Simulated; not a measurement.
# Lu2O6B2, PBE: a self-consistent calculation at fixed positions

Program: an electronic-structure code (development build), plane waves with its own PAW datasets. The cell is strained, with displaced atoms. It was generated, and needn't be a real material.

## Input

Lengths are in Å, energies in eV and positions fractional. Keys for the starting density, mixing and convergence are left out.

```yaml
crystal:
  lattice:
    - [2.373407, 4.247032, -0.032037]
    - [-2.49074, 4.314775, -0.013258]
    - [-2.472276, 1.432085, 5.267632]
  atoms:
    - { symbol: Lu, position: [0.995603, 0.981951, 0.005636] }
    - { symbol: Lu, position: [0.514518, 0.001664, 0.495499] }
    - { symbol: O, position: [0.954834, 0.78544, 0.731603] }
    - { symbol: O, position: [0.250666, 0.220081, 0.756234] }
    - { symbol: O, position: [0.540262, 0.500574, 0.744762] }
    - { symbol: O, position: [0.023127, 0.226115, 0.246778] }
    - { symbol: O, position: [0.737567, 0.786567, 0.248218] }
    - { symbol: O, position: [0.474203, 0.497272, 0.256716] }
    - { symbol: B, position: [0.247142, 0.511042, 0.739637] }
    - { symbol: B, position: [0.754145, 0.510955, 0.263797] }
kpoints:
  mp_grid: { grid: [5, 5, 4], shift: [0.5, 0.0, 0.5] }
magnetization:
  spin_polarized: false
scf:
  occupations: { method: fermi_dirac }
  lower_state_search: "off"
hamiltonian:
  pseudopotentials: { kind: paw }
  xc: pbe
basis:
  ecutwfc: 420
```

## Result

- Free energy: -33196.2374 eV per cell, -3319.6237 eV per atom (its zero depends on the PAW datasets)
- Energy extrapolated to zero smearing: -33196.2374 eV per cell
- Valence electrons: 92
- k-points at the start of the run: 50
- Spin: not polarised

Electrons near each atom are the smooth valence density's integral over a sphere (radii in Å: Lu 1.40, O 0.95, B 1.15). The spheres may overlap, only waves up to 11 Å⁻¹ are summed, and the values aren't ionic charges.

| Atom | Electrons |
|---|---|
| Lu 1 | 23.05 |
| Lu 2 | 23.23 |
| O 3 | 5.98 |
| O 4 | 5.88 |
| O 5 | 5.90 |
| O 6 | 5.89 |
| O 7 | 6.03 |
| O 8 | 5.93 |
| B 9 | 5.22 |
| B 10 | 5.54 |

Long-wave Fourier components of the smooth valence density, as the integral over the cell of the density times exp(-iG·r), in electrons:

| h k l | d, Å | Re | Im |
|---|---|---|---|
| 0 0 1 | 5.265 | -1.01 | -1.39 |
| 1 1 0 | 4.142 | -0.59 | 4.21 |
| 0 1 1 | 4.132 | 0.36 | 0.49 |
| 1 0 0 | 4.027 | -0.35 | 3.48 |
| 0 1 0 | 3.760 | 29.0 | 1.96 |
| 1 1 1 | 3.746 | 28.3 | -0.27 |
| 1 0 -1 | 3.712 | 29.0 | -1.69 |
| 1 1 -1 | 2.918 | 40.7 | 0.33 |
| 0 1 2 | 2.904 | 42.7 | 1.26 |
| 1 0 1 | 2.853 | 40.5 | -1.22 |
| 0 0 2 | 2.633 | 5.01 | -0.99 |
| 0 1 -1 | 2.540 | 0.24 | 2.12 |
| 1 0 -2 | 2.535 | -0.04 | 4.04 |
| 1 1 2 | 2.529 | 1.30 | 2.18 |

This state isn't known to be the ground state.
